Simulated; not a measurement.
# B2Ir3Lu, r2SCAN: a self-consistent calculation at fixed positions

Program: an electronic-structure code (development build), plane waves with its own PAW datasets. The cell is a known structure type with other elements put in, at an estimated volume. It was generated, and needn't be a real material.

## Input

Lengths are in Å, energies in eV and positions fractional. Keys for the starting density, mixing and convergence are left out.

```yaml
crystal:
  lattice:
    - [5.56594, 0.0, 0.0]
    - [-2.78297, 4.820247, 0.0]
    - [0.0, 0.0, 3.126313]
  atoms:
    - { symbol: B, position: [0.3333, 0.6667, 0.0] }
    - { symbol: B, position: [0.6666, 0.3333, 0.0] }
    - { symbol: Ir, position: [0.5, 0.0, 0.5] }
    - { symbol: Ir, position: [0.5, 0.5, 0.5] }
    - { symbol: Ir, position: [0.0, 0.5, 0.5] }
    - { symbol: Lu, position: [0.0, 0.0, 0.0] }
kpoints:
  mp_grid: { grid: [4, 4, 6], shift: [0.0, 0.0, 0.5] }
magnetization:
  spin_polarized: false
scf:
  occupations: { method: fermi_dirac }
  lower_state_search: "off"
hamiltonian:
  pseudopotentials: { kind: paw }
  xc: r2scan
basis:
  ecutwfc: 500
```

## Result

- Free energy: -50907.2303 eV per cell, -8484.5384 eV per atom (its zero depends on the PAW datasets)
- Energy extrapolated to zero smearing: -50907.2030 eV per cell
- Valence electrons: 82
- k-points at the start of the run: 21
- Spin: not polarised

Electrons near each atom are the smooth valence density's integral over a sphere (radii in Å: B 1.15, Ir 1.40, Lu 1.40). The spheres may overlap, only waves up to 11 Å⁻¹ are summed, and the values aren't ionic charges.

| Atom | Electrons |
|---|---|
| B 1 | 3.04 |
| B 2 | 3.04 |
| Ir 3 | 16.25 |
| Ir 4 | 16.25 |
| Ir 5 | 16.25 |
| Lu 6 | 22.78 |

Long-wave Fourier components of the smooth valence density, as the integral over the cell of the density times exp(-iG·r), in electrons:

| h k l | d, Å | Re | Im |
|---|---|---|---|
| 0 1 0 | 4.820 | 5.22 | 0.00 |
| 1 0 0 | 4.820 | 5.22 | 0.00 |
| 1 -1 0 | 4.820 | 5.22 | 0.00 |
| 0 0 1 | 3.126 | -10.7 | 0.00 |
| 1 1 0 | 2.783 | 9.30 | 0.00 |
| 1 -2 0 | 2.783 | 9.30 | 0.00 |
| 2 -1 0 | 2.783 | 9.30 | 0.00 |
| 0 1 1 | 2.623 | 23.2 | 0.00 |
| 0 1 -1 | 2.623 | 23.2 | 0.00 |
| 1 0 1 | 2.623 | 23.2 | 0.00 |
| 1 0 -1 | 2.623 | 23.2 | 0.00 |
| 1 -1 1 | 2.623 | 23.2 | 0.00 |
| 1 -1 -1 | 2.623 | 23.2 | 0.00 |
| 0 2 0 | 2.410 | 36.9 | 0.00 |

This state isn't known to be the ground state.
